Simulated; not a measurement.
# Yb4Ir8, r2SCAN: a self-consistent calculation at fixed positions

Program: an electronic-structure code (development build), plane waves with its own PAW datasets. The cell matches entry 1523888 of the Crystallography Open Database, at 1.037 times its volume per atom.

## Input

Lengths are in Å, energies in eV and positions fractional. Keys for the starting density, mixing and convergence are left out.

```yaml
crystal:
  lattice:
    - [3.78001184, 7.56002368, 3.78001184]
    - [3.78001184, 0.0, 3.78001184]
    - [-3.78001184, 0.0, 3.78001184]
  atoms:
    - { symbol: Yb, position: [0.0, 0.0, 0.0] }
    - { symbol: Yb, position: [0.5, 0.0, 0.5] }
    - { symbol: Yb, position: [0.25, 0.25, 0.0] }
    - { symbol: Yb, position: [0.75, 0.25, 0.5] }
    - { symbol: Ir, position: [0.125, 0.625, 0.5] }
    - { symbol: Ir, position: [0.625, 0.625, 0.0] }
    - { symbol: Ir, position: [0.375, 0.625, 0.75] }
    - { symbol: Ir, position: [0.875, 0.625, 0.25] }
    - { symbol: Ir, position: [0.375, 0.625, 0.25] }
    - { symbol: Ir, position: [0.875, 0.625, 0.75] }
    - { symbol: Ir, position: [0.125, 0.125, 0.5] }
    - { symbol: Ir, position: [0.625, 0.125, 0.0] }
kpoints:
  mp_grid: { grid: [3, 4, 4], shift: [0.0, 0.0, 0.0] }
magnetization:
  spin_polarized: true
scf:
  occupations: { method: fermi_dirac }
hamiltonian:
  pseudopotentials: { kind: paw }
  xc: r2scan
basis:
  ecutwfc: 500
```

## Result

- Free energy: -150822.1829 eV per cell, -12568.5152 eV per atom (its zero depends on the PAW datasets)
- Energy extrapolated to zero smearing: -150821.8742 eV per cell
- Valence electrons: 232
- k-points at the start of the run: 21
- Spin: collinear

Electrons near each atom are the smooth valence density's integral over a sphere (radii in Å: Yb 1.40, Ir 1.40). The spheres may overlap, only waves up to 11 Å⁻¹ are summed, and the values aren't ionic charges. The spin moments are the program's own, from other spheres that don't overlap.

| Atom | Electrons | Spin moment, μB |
|---|---|---|
| Yb 1 | 22.07 | 0.40 |
| Yb 2 | 22.07 | 0.40 |
| Yb 3 | 22.07 | 0.40 |
| Yb 4 | 22.07 | 0.40 |
| Ir 5 | 16.14 | 0.03 |
| Ir 6 | 16.14 | 0.03 |
| Ir 7 | 16.15 | 0.04 |
| Ir 8 | 16.15 | 0.04 |
| Ir 9 | 16.15 | 0.04 |
| Ir 10 | 16.15 | 0.04 |
| Ir 11 | 16.14 | 0.03 |
| Ir 12 | 16.14 | 0.03 |

Long-wave Fourier components of the smooth valence density, as its integral over the cell times exp(-iG·r), in electrons:

| h k l | d, Å | Re | Im |
|---|---|---|---|
| 0 1 0 | 4.365 | 2.14 | -2.14 |
| 1 0 1 | 4.365 | 2.14 | -2.14 |
| 1 0 -1 | 4.365 | 2.14 | -2.14 |
| 2 1 0 | 4.365 | 2.14 | 2.14 |
| 0 0 2 | 2.673 | 60.5 | 0.00 |
| 1 -1 1 | 2.673 | 60.5 | 0.00 |
| 1 -1 -1 | 2.673 | 60.5 | 0.00 |
| 2 2 0 | 2.673 | 60.5 | 0.00 |
| 3 1 1 | 2.673 | 60.5 | 0.00 |
| 3 1 -1 | 2.673 | 60.5 | 0.00 |
| 0 1 -2 | 2.279 | 47.1 | -47.1 |
| 1 2 -1 | 2.279 | 47.1 | 47.1 |
| 2 1 -2 | 2.279 | 47.1 | 47.1 |
| 2 -1 0 | 2.279 | 47.1 | -47.1 |

This state isn't known to be the ground state.
